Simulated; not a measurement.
# B2I6, PBE: a self-consistent calculation at fixed positions

Program: an electronic-structure code (development build), plane waves with its own PAW datasets. The cell is a slab in vacuum. It was generated, and needn't be a real material.

## Input

Lengths are in Å, energies in eV and positions fractional. Keys for the starting density, mixing and convergence are left out.

```yaml
crystal:
  lattice:
    - [6.958561, 0.0, 0.0]
    - [0.171782, -7.493536, 0.0]
    - [0.0, 0.0, 16.397245]
  atoms:
    - { symbol: B, position: [0.964806, 0.230691, 0.244957] }
    - { symbol: B, position: [0.486834, 0.738152, 0.123424] }
    - { symbol: I, position: [0.839654, 0.238958, 0.132616] }
    - { symbol: I, position: [0.667711, 0.743044, 0.014925] }
    - { symbol: I, position: [0.261952, 0.229219, 0.254695] }
    - { symbol: I, position: [0.609764, 0.725446, 0.237276] }
    - { symbol: I, position: [0.785349, 0.223498, 0.357935] }
    - { symbol: I, position: [0.187757, 0.738567, 0.120459] }
kpoints:
  mp_grid: { grid: [3, 3, 1], shift: [0.0, 0.0, 0.0] }
magnetization:
  spin_polarized: false
scf:
  occupations: { method: fermi_dirac }
  lower_state_search: "off"
hamiltonian:
  pseudopotentials: { kind: paw }
  xc: pbe
basis:
  ecutwfc: 420
```

## Result

- Free energy: -45389.3781 eV per cell, -5673.6723 eV per atom (its zero depends on the PAW datasets)
- Energy extrapolated to zero smearing: -45389.3781 eV per cell
- Valence electrons: 108
- k-points at the start of the run: 5
- Spin: not polarised

Electrons near each atom are the smooth valence density's integral over a sphere (radii in Å: B 1.15, I 1.40). The spheres may overlap, only waves up to 11 Å⁻¹ are summed, and the values aren't ionic charges.

| Atom | Electrons |
|---|---|
| B 1 | 2.87 |
| B 2 | 2.89 |
| I 3 | 15.20 |
| I 4 | 15.12 |
| I 5 | 15.18 |
| I 6 | 15.20 |
| I 7 | 15.10 |
| I 8 | 15.18 |

Long-wave Fourier components of the smooth valence density, as its integral over the cell times exp(-iG·r), in electrons:

| h k l | d, Å | Re | Im |
|---|---|---|---|
| 0 0 1 | 16.397 | 32.4 | -76.4 |
| 0 0 2 | 8.199 | -22.2 | -23.2 |
| 0 1 0 | 7.494 | 1.60 | 0.16 |
| 1 0 0 | 6.957 | -3.14 | 21.5 |
| 0 1 1 | 6.816 | -14.5 | 26.8 |
| 0 1 -1 | 6.816 | 9.15 | 30.3 |
| 1 0 1 | 6.404 | 4.81 | 3.46 |
| 1 0 -1 | 6.404 | -9.86 | 3.04 |
| 0 1 2 | 5.531 | 20.4 | 24.8 |
| 0 1 -2 | 5.531 | -22.9 | 18.6 |
| 0 0 3 | 5.466 | 1.99 | -1.14 |
| 1 0 2 | 5.304 | -8.42 | 7.05 |
| 1 0 -2 | 5.304 | 11.8 | 16.6 |
| 1 1 0 | 5.158 | 6.92 | -25.6 |

This state isn't known to be the ground state.
